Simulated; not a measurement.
# W2Cr2O6, PBE +U: a self-consistent calculation at fixed positions

Program: an electronic-structure code (development build), plane waves with its own PAW datasets. The cell is a known structure type with other elements put in, at an estimated volume. It was generated, and needn't be a real material.

## Input

Lengths are in Å, energies in eV and positions fractional. Keys for the starting density, mixing and convergence are left out.

```yaml
crystal:
  lattice:
    - [5.10095594, 0.0, 0.0]
    - [-2.55047748, 4.41756938, 0.0]
    - [-2.55047748, 1.47252346, 4.23353731]
  atoms:
    - { symbol: W, position: [0.0, 0.0, 0.0], spin: 1.0 }
    - { symbol: W, position: [0.5, 0.5, 0.5], spin: 1.0 }
    - { symbol: Cr, position: [0.22153, 0.77847, 0.66459], spin: 3.0 }
    - { symbol: Cr, position: [0.72153, 0.27847, 0.16459], spin: 3.0 }
    - { symbol: O, position: [0.40139, 0.06401, 0.85957] }
    - { symbol: O, position: [0.93599, 0.47781, 0.85957] }
    - { symbol: O, position: [0.52219, 0.59861, 0.85957] }
    - { symbol: O, position: [0.43599, 0.09861, 0.35957] }
    - { symbol: O, position: [0.02219, 0.56401, 0.35957] }
    - { symbol: O, position: [0.90139, 0.97781, 0.35957] }
kpoints:
  mp_grid: { grid: [4, 4, 4], shift: [0.0, 0.0, 0.5] }
magnetization:
  spin_polarized: true
scf:
  occupations: { method: gaussian, width: 0.0649 }
hamiltonian:
  pseudopotentials: { kind: paw }
  xc: pbe
  hubbard: { projectors: atomic, sites: [{ species: Cr, l: d, u_eff: 3.77 }] }
basis:
  ecutwfc: 420
```

## Result

- Free energy: -30917.1614 eV per cell, -3091.7161 eV per atom (its zero depends on the PAW datasets)
- Energy extrapolated to zero smearing: -30917.1614 eV per cell
- Valence electrons: 92
- k-points at the start of the run: 32 (the crystal's symmetry wasn't imposed)
- Spin: collinear
- Total spin moment of the cell: about 0.0 μB

Electrons near each atom are the smooth valence density's integral over a sphere (radii in Å: W 1.40, Cr 1.40, O 0.95). The spheres may overlap, only waves up to 11 Å⁻¹ are summed, and the values aren't ionic charges. The spin moments are the program's own, from other spheres that don't overlap.

| Atom | Electrons | Spin moment, μB |
|---|---|---|
| W 1 | 12.46 | 1.18 |
| W 2 | 12.46 | -1.18 |
| Cr 3 | 15.68 | -2.07 |
| Cr 4 | 15.68 | 2.07 |
| O 5 | 5.87 | -0.01 |
| O 6 | 5.87 | -0.01 |
| O 7 | 5.87 | -0.01 |
| O 8 | 5.87 | 0.01 |
| O 9 | 5.87 | 0.01 |
| O 10 | 5.87 | 0.01 |

Long-wave Fourier components of the smooth valence density, as its integral over the cell times exp(-iG·r), in electrons:

| h k l | d, Å | Re | Im |
|---|---|---|---|
| 0 1 1 | 3.626 | -7.90 | -13.7 |
| 1 0 -1 | 3.626 | -7.90 | 13.7 |
| 1 -1 0 | 3.626 | -7.90 | -13.7 |
| 0 1 -1 | 2.578 | 20.7 | -5.18 |
| 1 0 1 | 2.578 | 20.7 | 5.18 |
| 1 -1 -2 | 2.578 | 20.7 | -5.18 |
| 1 1 0 | 2.550 | 19.9 | 0.00 |
| 1 -2 -1 | 2.550 | 19.9 | 0.00 |
| 2 -1 -1 | 2.550 | 19.9 | 0.00 |
| 1 1 1 | 2.185 | 7.41 | -6.11 |
| 1 1 -1 | 2.185 | -7.41 | -6.11 |
| 1 -2 -2 | 2.185 | -7.41 | -6.11 |
| 1 -2 0 | 2.185 | 7.41 | -6.11 |
| 2 -1 0 | 2.185 | -7.41 | 6.11 |

This state isn't known to be the ground state.
